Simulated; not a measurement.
# C2, revPBE: a self-consistent calculation at fixed positions

Program: an electronic-structure code (development build), plane waves with its own PAW datasets. The cell is a crystal's, with a point defect. It was generated, and needn't be a real material.

## Input

Lengths are in Å, energies in eV and positions fractional. Keys for the starting density, mixing and convergence are left out.

```yaml
crystal:
  lattice:
    - [-0.032197, 3.760422, 0.034108]
    - [3.658347, -0.032197, 0.011921]
    - [1.803018, 1.835337, -3.027136]
  atoms:
    - { symbol: C, position: [0.410221, 0.383588, 0.190747] }
    - { symbol: C, position: [0.653465, 0.589972, 0.771907] }
kpoints:
  mp_grid: { grid: [6, 6, 6], shift: [0.5, 0.5, 0.5] }
magnetization:
  spin_polarized: false
scf:
  occupations: { method: fermi_dirac }
  lower_state_search: "off"
hamiltonian:
  pseudopotentials: { kind: paw }
  xc: revpbe
basis:
  ecutwfc: 420
```

## Result

- Free energy: -495.4916 eV per cell, -247.7458 eV per atom (its zero depends on the PAW datasets)
- Energy extrapolated to zero smearing: -495.4294 eV per cell
- Valence electrons: 8
- k-points at the start of the run: 108
- Spin: not polarised

Electrons near each atom are the smooth valence density's integral over a sphere (radii in Å: C 1.06). The spheres may overlap, only waves up to 11 Å⁻¹ are summed, and the values aren't ionic charges.

| Atom | Electrons |
|---|---|
| C 1 | 3.76 |
| C 2 | 3.76 |

Long-wave Fourier components of the smooth valence density, as its integral over the cell times exp(-iG·r), in electrons:

| h k l | d, Å | Re | Im |
|---|---|---|---|
| 1 0 0 | 3.227 | -3.37 | 0.68 |
| 1 0 1 | 3.174 | -3.95 | 0.33 |
| 0 1 0 | 3.146 | -3.68 | -0.31 |
| 0 1 1 | 3.128 | -3.55 | -0.72 |
| 0 0 1 | 3.050 | 1.26 | 0.15 |
| 1 -1 0 | 2.645 | 3.56 | -1.03 |
| 1 1 1 | 2.599 | 3.63 | 0.00 |
| 1 -1 -1 | 2.006 | 0.44 | -0.18 |
| 1 1 0 | 1.996 | 0.51 | -0.06 |
| 1 -1 1 | 1.990 | 0.89 | -0.15 |
| 1 1 2 | 1.961 | 0.85 | 0.10 |
| 2 0 1 | 1.880 | 1.84 | -0.54 |
| 0 2 1 | 1.829 | 1.78 | 0.52 |
| 1 0 -1 | 1.802 | 0.51 | -0.17 |

This state isn't known to be the ground state.
